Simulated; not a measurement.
# Hg2I2, PBE with spin-orbit coupling: a self-consistent calculation at fixed positions

Program: an electronic-structure code (development build), plane waves with its own PAW datasets. The cell matches entry 1011075 of the Crystallography Open Database, at 1.008 times its volume per atom.

## Input

Lengths are in Å, energies in eV and positions fractional. Keys for the starting density, mixing and convergence are left out.

```yaml
crystal:
  lattice:
    - [0.0, 4.933471, 0.0]
    - [4.933471, 0.0, 0.0]
    - [2.466735, 2.466735, -5.835935]
  atoms:
    - { symbol: Hg, position: [0.117, 0.117, 0.766] }
    - { symbol: Hg, position: [0.883, 0.883, 0.234] }
    - { symbol: I, position: [0.353, 0.353, 0.294] }
    - { symbol: I, position: [0.647, 0.647, 0.706] }
kpoints:
  mp_grid: { grid: [4, 4, 3], shift: [0.0, 0.0, 0.5] }
magnetization:
  noncollinear: true
  spin_orbit: true
scf:
  occupations: { method: fermi_dirac }
hamiltonian:
  pseudopotentials: { kind: paw_fr }
  xc: pbe
basis:
  ecutwfc: 420
```

## Result

- Free energy: -42741.0052 eV per cell, -10685.2513 eV per atom (its zero depends on the PAW datasets)
- Energy extrapolated to zero smearing: -42741.0050 eV per cell
- Valence electrons: 74
- k-points at the start of the run: 17
- Spin: spinor wavefunctions, with every site's spin moment under 0.01 μB

Electrons near each atom are the smooth valence density's integral over a sphere (radii in Å: Hg 1.40, I 1.40). The spheres may overlap, only waves up to 11 Å⁻¹ are summed, and the values aren't ionic charges.

| Atom | Electrons |
|---|---|
| Hg 1 | 18.50 |
| Hg 2 | 18.50 |
| I 3 | 15.07 |
| I 4 | 15.07 |

Long-wave Fourier components of the smooth valence density, as its integral over the cell times exp(-iG·r), in electrons:

| h k l | d, Å | Re | Im |
|---|---|---|---|
| 0 0 1 | 5.836 | -4.42 | 0.00 |
| 0 1 0 | 4.544 | 7.81 | 0.00 |
| 0 1 1 | 4.544 | 7.81 | 0.00 |
| 1 0 0 | 4.544 | 7.81 | 0.00 |
| 1 0 1 | 4.544 | 7.81 | 0.00 |
| 1 1 1 | 3.489 | 50.6 | 0.00 |
| 1 -1 0 | 3.489 | 50.6 | 0.00 |
| 0 1 2 | 3.055 | 4.26 | 0.00 |
| 0 1 -1 | 3.055 | 4.26 | 0.00 |
| 1 0 2 | 3.055 | 4.26 | 0.00 |
| 1 0 -1 | 3.055 | 4.26 | 0.00 |
| 1 1 0 | 2.994 | -2.98 | 0.00 |
| 1 1 2 | 2.994 | -2.98 | 0.00 |
| 1 -1 1 | 2.994 | -2.98 | 0.00 |

This state isn't known to be the ground state.
